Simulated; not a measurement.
# In2N2Sc3Lu3, r2SCAN: a self-consistent calculation at fixed positions

Program: an electronic-structure code (development build), plane waves with its own PAW datasets. The cell is a stack of two films. It was generated, and needn't be a real material.

## Input

Lengths are in Å, energies in eV and positions fractional. Keys for the starting density, mixing and convergence are left out.

```yaml
crystal:
  lattice:
    - [4.406438, -0.036013, -0.028694]
    - [-0.036013, 4.434124, 0.01933]
    - [-0.064106, 0.043186, 9.995804]
  atoms:
    - { symbol: In, position: [0.429029, 0.497326, 0.31878] }
    - { symbol: "N", position: [0.951418, 0.992904, 0.101477] }
    - { symbol: Sc, position: [0.446128, 0.997163, 0.117437] }
    - { symbol: Sc, position: [0.944801, 0.502995, 0.104019] }
    - { symbol: Sc, position: [0.939066, 0.011303, 0.308012] }
    - { symbol: In, position: [0.128268, 0.618462, 0.819966] }
    - { symbol: Lu, position: [0.611112, 0.098454, 0.825977] }
    - { symbol: Lu, position: [0.143458, 0.112839, 0.584127] }
    - { symbol: Lu, position: [0.628051, 0.621583, 0.580501] }
    - { symbol: "N", position: [0.608984, 0.114507, 0.577404] }
kpoints:
  mp_grid: { grid: [4, 4, 2], shift: [0.0, 0.5, 0.5] }
magnetization:
  spin_polarized: false
scf:
  occupations: { method: cold, width: 0.164 }
  lower_state_search: "off"
hamiltonian:
  pseudopotentials: { kind: paw }
  xc: r2scan
basis:
  ecutwfc: 500
```

## Result

- Free energy: -62652.6177 eV per cell, -6265.2618 eV per atom (its zero depends on the PAW datasets)
- Energy extrapolated to zero smearing: -62652.6155 eV per cell
- Valence electrons: 144
- k-points at the start of the run: 16
- Spin: not polarised

Electrons near each atom are the smooth valence density's integral over a sphere (radii in Å: In 1.40, N 1.02, Sc 1.40, Lu 1.40). The spheres may overlap, only waves up to 11 Å⁻¹ are summed, and the values aren't ionic charges.

| Atom | Electrons |
|---|---|
| In 1 | 11.74 |
| N 2 | 4.94 |
| Sc 3 | 9.76 |
| Sc 4 | 9.68 |
| Sc 5 | 9.75 |
| In 6 | 11.68 |
| Lu 7 | 22.88 |
| Lu 8 | 23.26 |
| Lu 9 | 23.18 |
| N 10 | 5.03 |

Long-wave Fourier components of the smooth valence density, as its integral over the cell times exp(-iG·r), in electrons:

| h k l | d, Å | Re | Im |
|---|---|---|---|
| 0 0 1 | 9.995 | -18.8 | 21.4 |
| 0 0 2 | 4.997 | -3.79 | -22.4 |
| 0 1 0 | 4.434 | 15.7 | -7.33 |
| 1 0 0 | 4.406 | -11.0 | 7.37 |
| 0 1 1 | 4.066 | 10.5 | 8.15 |
| 1 0 -1 | 4.051 | 10.5 | 13.8 |
| 0 1 -1 | 4.040 | 0.11 | -8.91 |
| 1 0 1 | 4.013 | -1.11 | -6.90 |
| 0 0 3 | 3.332 | -21.1 | 25.6 |
| 0 1 2 | 3.331 | 0.24 | 0.98 |
| 1 0 -2 | 3.326 | 5.97 | 7.80 |
| 0 1 -2 | 3.303 | -6.46 | 4.05 |
| 1 0 2 | 3.284 | 1.60 | -8.80 |
| 1 -1 0 | 3.151 | 10.2 | 0.30 |

This state isn't known to be the ground state.
